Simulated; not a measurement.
# Pr2Fe2Si4, PBE: a self-consistent calculation at fixed positions

Program: an electronic-structure code (development build), plane waves with its own PAW datasets. The cell is strained, with displaced atoms. It was generated, and needn't be a real material.

## Input

Lengths are in Å, energies in eV and positions fractional. Keys for the starting density, mixing and convergence are left out.

```yaml
crystal:
  lattice:
    - [4.145068, 0.030412, -0.031051]
    - [2.009384, -8.862848, -0.117208]
    - [0.030392, -0.047929, -3.962054]
  atoms:
    - { symbol: Pr, position: [0.098575, 0.798223, 0.757993] }
    - { symbol: Pr, position: [0.900398, 0.204276, 0.248252] }
    - { symbol: Fe, position: [0.749018, 0.49373, 0.752628] }
    - { symbol: Fe, position: [0.252753, 0.502301, 0.239747] }
    - { symbol: Si, position: [0.468856, 0.069264, 0.747962] }
    - { symbol: Si, position: [0.54283, 0.926047, 0.248503] }
    - { symbol: Si, position: [0.326367, 0.359925, 0.743944] }
    - { symbol: Si, position: [0.679421, 0.639194, 0.247869] }
kpoints:
  mp_grid: { grid: [5, 2, 5], shift: [0.5, 0.5, 0.5] }
magnetization:
  spin_polarized: false
scf:
  occupations: { method: cold, width: 0.0665 }
  lower_state_search: "off"
hamiltonian:
  pseudopotentials: { kind: paw }
  xc: pbe
basis:
  ecutwfc: 420
```

## Result

- Free energy: -25376.8375 eV per cell, -3172.1047 eV per atom (its zero depends on the PAW datasets)
- Energy extrapolated to zero smearing: -25376.8338 eV per cell
- Valence electrons: 74
- k-points at the start of the run: 25
- Spin: not polarised

Electrons near each atom are the smooth valence density's integral over a sphere (radii in Å: Pr 1.40, Fe 1.40, Si 1.40). The spheres may overlap, only waves up to 11 Å⁻¹ are summed, and the values aren't ionic charges.

| Atom | Electrons |
|---|---|
| Pr 1 | 10.42 |
| Pr 2 | 10.41 |
| Fe 3 | 15.85 |
| Fe 4 | 15.85 |
| Si 5 | 3.53 |
| Si 6 | 3.55 |
| Si 7 | 3.63 |
| Si 8 | 3.60 |

Long-wave Fourier components of the smooth valence density, as its integral over the cell times exp(-iG·r), in electrons:

| h k l | d, Å | Re | Im |
|---|---|---|---|
| 0 1 0 | 8.875 | -22.1 | -0.35 |
| 0 2 0 | 4.438 | 15.1 | 0.99 |
| 1 0 0 | 4.049 | 6.85 | 0.22 |
| 1 1 0 | 4.023 | 8.04 | 0.07 |
| 0 0 1 | 3.961 | 1.48 | 0.02 |
| 0 1 1 | 3.649 | -9.70 | 0.48 |
| 0 1 -1 | 3.586 | 7.84 | 0.24 |
| 1 -1 0 | 3.418 | -3.99 | 0.02 |
| 1 2 0 | 3.371 | -5.62 | 0.00 |
| 0 2 1 | 2.990 | -7.12 | 0.23 |
| 0 3 0 | 2.958 | -28.7 | -0.61 |
| 0 2 -1 | 2.921 | 8.14 | -0.05 |
| 1 1 1 | 2.852 | 14.2 | 0.82 |
| 1 0 1 | 2.845 | -14.0 | -0.51 |

This state isn't known to be the ground state.
